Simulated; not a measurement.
# SbSe4Hf3, a composed functional: a self-consistent calculation at fixed positions

Program: an electronic-structure code (development build), plane waves with its own PAW datasets. The cell is a known structure type with other elements put in, then strained and with its atoms displaced. It was generated, and needn't be a real material.

## Input

Lengths are in Å, energies in eV and positions fractional. Keys for the starting density, mixing and convergence are left out.

```yaml
crystal:
  lattice:
    - [-3.803894, 3.780021, 3.63983]
    - [3.801897, -3.804091, 3.661904]
    - [3.65986, 3.660058, -3.663901]
  atoms:
    - { symbol: Sb, position: [0.021027, 0.001372, 0.999267] }
    - { symbol: Se, position: [0.349457, 0.361068, 0.355704] }
    - { symbol: Se, position: [0.606138, 0.996209, 0.988213] }
    - { symbol: Se, position: [0.98463, 0.997214, 0.622057] }
    - { symbol: Se, position: [0.005414, 0.623514, 0.995754] }
    - { symbol: Hf, position: [0.992104, 0.487841, 0.495849] }
    - { symbol: Hf, position: [0.49217, 0.985965, 0.499008] }
    - { symbol: Hf, position: [0.505354, 0.498064, 0.986251] }
kpoints:
  mp_grid: { grid: [4, 4, 4], shift: [0.5, 0.0, 0.5] }
magnetization:
  spin_polarized: false
scf:
  occupations: { method: fermi_dirac }
  lower_state_search: "off"
hamiltonian:
  pseudopotentials: { kind: paw }
  xc: { exchange: r2scan, correlation: pbe }
basis:
  ecutwfc: 500
```

## Result

- Free energy: -75598.2160 eV per cell, -9449.7770 eV per atom (its zero depends on the PAW datasets)
- Energy extrapolated to zero smearing: -75598.1155 eV per cell
- Valence electrons: 157
- k-points at the start of the run: 32
- Spin: not polarised

Electrons near each atom are the smooth valence density's integral over a sphere (radii in Å: Sb 1.40, Se 1.40, Hf 1.40). The spheres may overlap, only waves up to 11 Å⁻¹ are summed, and the values aren't ionic charges.

| Atom | Electrons |
|---|---|
| Sb 1 | 13.60 |
| Se 2 | 15.32 |
| Se 3 | 15.05 |
| Se 4 | 15.21 |
| Se 5 | 15.16 |
| Hf 6 | 23.61 |
| Hf 7 | 23.62 |
| Hf 8 | 23.61 |

Long-wave Fourier components of the smooth valence density, as its integral over the cell times exp(-iG·r), in electrons:

| h k l | d, Å | Re | Im |
|---|---|---|---|
| 1 -1 0 | 5.370 | -3.51 | 0.54 |
| 0 1 -1 | 5.227 | -1.72 | -0.22 |
| 1 0 -1 | 5.219 | -1.66 | 0.00 |
| 0 1 0 | 5.215 | -1.19 | -0.47 |
| 1 0 0 | 5.193 | -1.57 | -2.62 |
| 0 0 1 | 5.167 | -1.00 | 1.38 |
| 1 -1 -1 | 3.729 | 34.1 | -5.47 |
| 1 -1 1 | 3.718 | 33.6 | -4.93 |
| 1 1 -1 | 3.651 | 35.2 | -1.02 |
| 1 -2 0 | 3.075 | -12.8 | 27.4 |
| 1 -2 1 | 3.074 | -14.5 | 23.8 |
| 2 -1 -1 | 3.069 | -11.0 | -25.2 |
| 2 -1 0 | 3.061 | -9.54 | -26.5 |
| 0 2 -1 | 3.025 | -12.0 | -33.7 |

This state isn't known to be the ground state.
